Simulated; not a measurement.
# S2O4Pt2In4, r2SCAN: a self-consistent calculation at fixed positions

Program: an electronic-structure code (development build), plane waves with its own PAW datasets. The cell is a stack of two films. It was generated, and needn't be a real material.

## Input

Lengths are in Å, energies in eV and positions fractional. Keys for the starting density, mixing and convergence are left out.

```yaml
crystal:
  lattice:
    - [4.390261, 0.003362, -0.003435]
    - [-0.004766, -6.183434, -0.030095]
    - [-0.007556, 0.046695, 9.593669]
  atoms:
    - { symbol: S, position: [0.954568, 0.209034, 0.267495] }
    - { symbol: S, position: [0.423596, 0.697468, 0.049619] }
    - { symbol: O, position: [0.912728, 0.066328, 0.379305] }
    - { symbol: O, position: [0.210222, 0.338109, 0.252366] }
    - { symbol: O, position: [0.398458, 0.846269, 0.165295] }
    - { symbol: O, position: [0.712869, 0.560929, 0.043041] }
    - { symbol: Pt, position: [0.697394, 0.949206, 0.576323] }
    - { symbol: Pt, position: [0.188079, 0.457508, 0.822478] }
    - { symbol: In, position: [0.177436, 0.181112, 0.581467] }
    - { symbol: In, position: [0.673599, 0.696514, 0.824992] }
    - { symbol: In, position: [0.172499, 0.692057, 0.568486] }
    - { symbol: In, position: [0.683825, 0.196348, 0.827492] }
kpoints:
  mp_grid: { grid: [4, 3, 2], shift: [0.0, 0.5, 0.0] }
magnetization:
  spin_polarized: false
scf:
  occupations: { method: gaussian, width: 0.1663 }
  lower_state_search: "off"
hamiltonian:
  pseudopotentials: { kind: paw }
  xc: r2scan
basis:
  ecutwfc: 500
```

## Result

- Free energy: -51600.2808 eV per cell, -4300.0234 eV per atom (its zero depends on the PAW datasets)
- Energy extrapolated to zero smearing: -51600.2409 eV per cell
- Valence electrons: 124
- k-points at the start of the run: 14
- Spin: not polarised

Electrons near each atom are the smooth valence density's integral over a sphere (radii in Å: S 1.32, O 0.95, Pt 1.40, In 1.40). The spheres may overlap, only waves up to 11 Å⁻¹ are summed, and the values aren't ionic charges.

| Atom | Electrons |
|---|---|
| S 1 | 8.30 |
| S 2 | 7.62 |
| O 3 | 6.02 |
| O 4 | 5.97 |
| O 5 | 5.91 |
| O 6 | 5.85 |
| Pt 7 | 17.15 |
| Pt 8 | 17.11 |
| In 9 | 11.55 |
| In 10 | 11.65 |
| In 11 | 11.47 |
| In 12 | 11.45 |

Long-wave Fourier components of the smooth valence density, as its integral over the cell times exp(-iG·r), in electrons:

| h k l | d, Å | Re | Im |
|---|---|---|---|
| 0 0 1 | 9.593 | -9.16 | 32.3 |
| 0 1 0 | 6.183 | 0.22 | 0.81 |
| 0 1 -1 | 5.220 | -25.2 | 11.9 |
| 0 1 1 | 5.174 | -30.4 | -4.94 |
| 0 0 2 | 4.797 | -4.25 | -3.90 |
| 1 0 0 | 4.390 | 1.58 | -0.64 |
| 1 0 -1 | 3.994 | -8.77 | 8.74 |
| 1 0 1 | 3.990 | -20.4 | 1.89 |
| 0 1 -2 | 3.808 | -4.14 | 30.6 |
| 0 1 2 | 3.772 | 25.1 | -0.82 |
| 1 -1 0 | 3.582 | 1.91 | 35.9 |
| 1 1 0 | 3.577 | -11.2 | 7.15 |
| 1 -1 1 | 3.361 | -9.14 | -10.2 |
| 1 1 -1 | 3.359 | 19.5 | -2.73 |

This state isn't known to be the ground state.
